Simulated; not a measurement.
# Au4B2, r2SCAN: a self-consistent calculation at fixed positions

Program: an electronic-structure code (development build), plane waves with its own PAW datasets. The cell is a known structure type with other elements put in, then strained and with its atoms displaced. It was generated, and needn't be a real material.

## Input

Lengths are in Å, energies in eV and positions fractional. Keys for the starting density, mixing and convergence are left out.

```yaml
crystal:
  lattice:
    - [0.002046, 3.423891, 3.459084]
    - [3.469857, 0.008385, 3.452745]
    - [3.474978, 3.422672, 0.003265]
  atoms:
    - { symbol: Au, position: [0.662383, 0.593187, 0.59839] }
    - { symbol: Au, position: [0.144312, 0.558623, 0.65093] }
    - { symbol: Au, position: [0.613149, 0.662932, 0.095284] }
    - { symbol: Au, position: [0.639229, 0.155305, 0.573478] }
    - { symbol: B, position: [0.018333, 0.013525, 0.010039] }
    - { symbol: B, position: [0.246454, 0.262338, 0.216109] }
kpoints:
  mp_grid: { grid: [5, 5, 5], shift: [0.5, 0.0, 0.0] }
magnetization:
  spin_polarized: false
scf:
  occupations: { method: fermi_dirac }
  lower_state_search: "off"
hamiltonian:
  pseudopotentials: { kind: paw }
  xc: r2scan
basis:
  ecutwfc: 500
```

## Result

- Free energy: -52952.2599 eV per cell, -8825.3766 eV per atom (its zero depends on the PAW datasets)
- Energy extrapolated to zero smearing: -52952.1974 eV per cell
- Valence electrons: 82
- k-points at the start of the run: 63
- Spin: not polarised

Electrons near each atom are the smooth valence density's integral over a sphere (radii in Å: Au 1.40, B 1.15). The spheres may overlap, only waves up to 11 Å⁻¹ are summed, and the values aren't ionic charges.

| Atom | Electrons |
|---|---|
| Au 1 | 18.74 |
| Au 2 | 18.79 |
| Au 3 | 18.65 |
| Au 4 | 18.90 |
| B 5 | 2.14 |
| B 6 | 2.14 |

Long-wave Fourier components of the smooth valence density, as its integral over the cell times exp(-iG·r), in electrons:

| h k l | d, Å | Re | Im |
|---|---|---|---|
| 1 1 1 | 3.987 | -18.0 | -19.5 |
| 1 0 0 | 3.984 | -16.8 | 19.2 |
| 0 0 1 | 3.982 | -18.7 | 16.3 |
| 0 1 0 | 3.974 | -22.9 | 11.4 |
| 0 1 1 | 3.471 | 6.94 | 0.75 |
| 1 1 0 | 3.454 | -2.81 | -1.11 |
| 1 0 1 | 3.419 | 2.45 | -1.17 |
| 1 0 -1 | 2.450 | 0.01 | -7.03 |
| 1 2 1 | 2.447 | 0.41 | 1.05 |
| 1 1 2 | 2.438 | 1.35 | -1.65 |
| 1 -1 0 | 2.433 | 1.52 | 2.83 |
| 2 1 1 | 2.433 | 1.35 | 1.21 |
| 0 1 -1 | 2.427 | 1.93 | 13.8 |
| 1 2 2 | 2.091 | 12.3 | -9.65 |

This state isn't known to be the ground state.
